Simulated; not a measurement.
# Li2MnTeO6, PBE +U: a self-consistent calculation at fixed positions

Program: an electronic-structure code (development build), plane waves with its own PAW datasets. The cell is a known structure type with other elements put in, at an estimated volume. It was generated, and needn't be a real material.

## Input

Lengths are in Å, energies in eV and positions fractional. Keys for the starting density, mixing and convergence are left out.

```yaml
crystal:
  lattice:
    - [2.56085051, 4.43552064, 0.0]
    - [-2.56085051, 4.43552064, 0.0]
    - [-2.56085051, 1.47850354, 4.5709689]
  atoms:
    - { symbol: Li, position: [0.286, 0.428, 0.858] }
    - { symbol: Li, position: [0.765, 0.47, 0.295] }
    - { symbol: Mn, position: [0.0002, 0.9996, 0.0006], spin: 4.5 }
    - { symbol: Te, position: [0.4942, 0.0116, 0.4826] }
    - { symbol: O, position: [0.127, 0.162, 0.213] }
    - { symbol: O, position: [0.711, 0.914, 0.213] }
    - { symbol: O, position: [0.375, 0.498, 0.213] }
    - { symbol: O, position: [0.223, 0.16, 0.731] }
    - { symbol: O, position: [0.617, 0.492, 0.731] }
    - { symbol: O, position: [0.891, 0.886, 0.731] }
kpoints:
  mp_grid: { grid: [4, 5, 4], shift: [0.0, 0.5, 0.5] }
magnetization:
  spin_polarized: true
scf:
  occupations: { method: fermi_dirac, width: 0.0172 }
  lower_state_search: "off"
hamiltonian:
  pseudopotentials: { kind: paw }
  xc: pbe
  hubbard:
    projectors: all-electron-ortho-atomic
    sites:
      - { species: Mn, l: d, u_eff: 2.44 }
      - { species: O, l: p, u_eff: 3.64 }
basis:
  ecutwfc: 420
```

## Result

- Free energy: -14682.8397 eV per cell, -1468.2840 eV per atom (its zero depends on the PAW datasets)
- Energy extrapolated to zero smearing: -14682.8397 eV per cell
- Valence electrons: 73
- k-points at the start of the run: 40
- Spin: collinear
- Total spin moment of the cell: about 3.0 μB

Electrons near each atom are the smooth valence density's integral over a sphere (radii in Å: Li 1.40, Mn 1.40, Te 1.40, O 0.95). The spheres may overlap, only waves up to 11 Å⁻¹ are summed, and the values aren't ionic charges. The spin moments are the program's own, from other spheres that don't overlap.

| Atom | Electrons | Spin moment, μB |
|---|---|---|
| Li 1 | 3.69 | 0.00 |
| Li 2 | 3.35 | 0.00 |
| Mn 3 | 14.87 | 2.90 |
| Te 4 | 14.67 | 0.01 |
| O 5 | 5.77 | -0.04 |
| O 6 | 5.77 | -0.04 |
| O 7 | 5.77 | -0.04 |
| O 8 | 5.68 | -0.06 |
| O 9 | 5.68 | -0.06 |
| O 10 | 5.68 | -0.06 |

Long-wave Fourier components of the smooth valence density, as its integral over the cell times exp(-iG·r), in electrons:

| h k l | d, Å | Re | Im |
|---|---|---|---|
| 0 0 1 | 4.571 | 2.99 | -1.42 |
| 0 1 1 | 4.220 | -0.10 | -1.13 |
| 1 0 0 | 4.220 | -0.10 | -1.13 |
| 1 1 0 | 4.220 | -0.10 | 1.13 |
| 1 0 -1 | 3.724 | 21.2 | -5.02 |
| 1 1 1 | 3.724 | 21.2 | 5.02 |
| 0 1 0 | 3.724 | 21.2 | -5.02 |
| 0 1 2 | 2.712 | 16.8 | 0.34 |
| 1 0 1 | 2.712 | 16.8 | 0.34 |
| 1 1 -1 | 2.712 | 16.8 | -0.34 |
| 2 1 0 | 2.561 | 9.27 | 0.43 |
| 1 -1 -1 | 2.561 | 9.27 | -0.43 |
| 1 2 1 | 2.561 | 9.27 | -0.43 |
| 1 0 -2 | 2.333 | 1.23 | 0.72 |

This state isn't known to be the ground state.
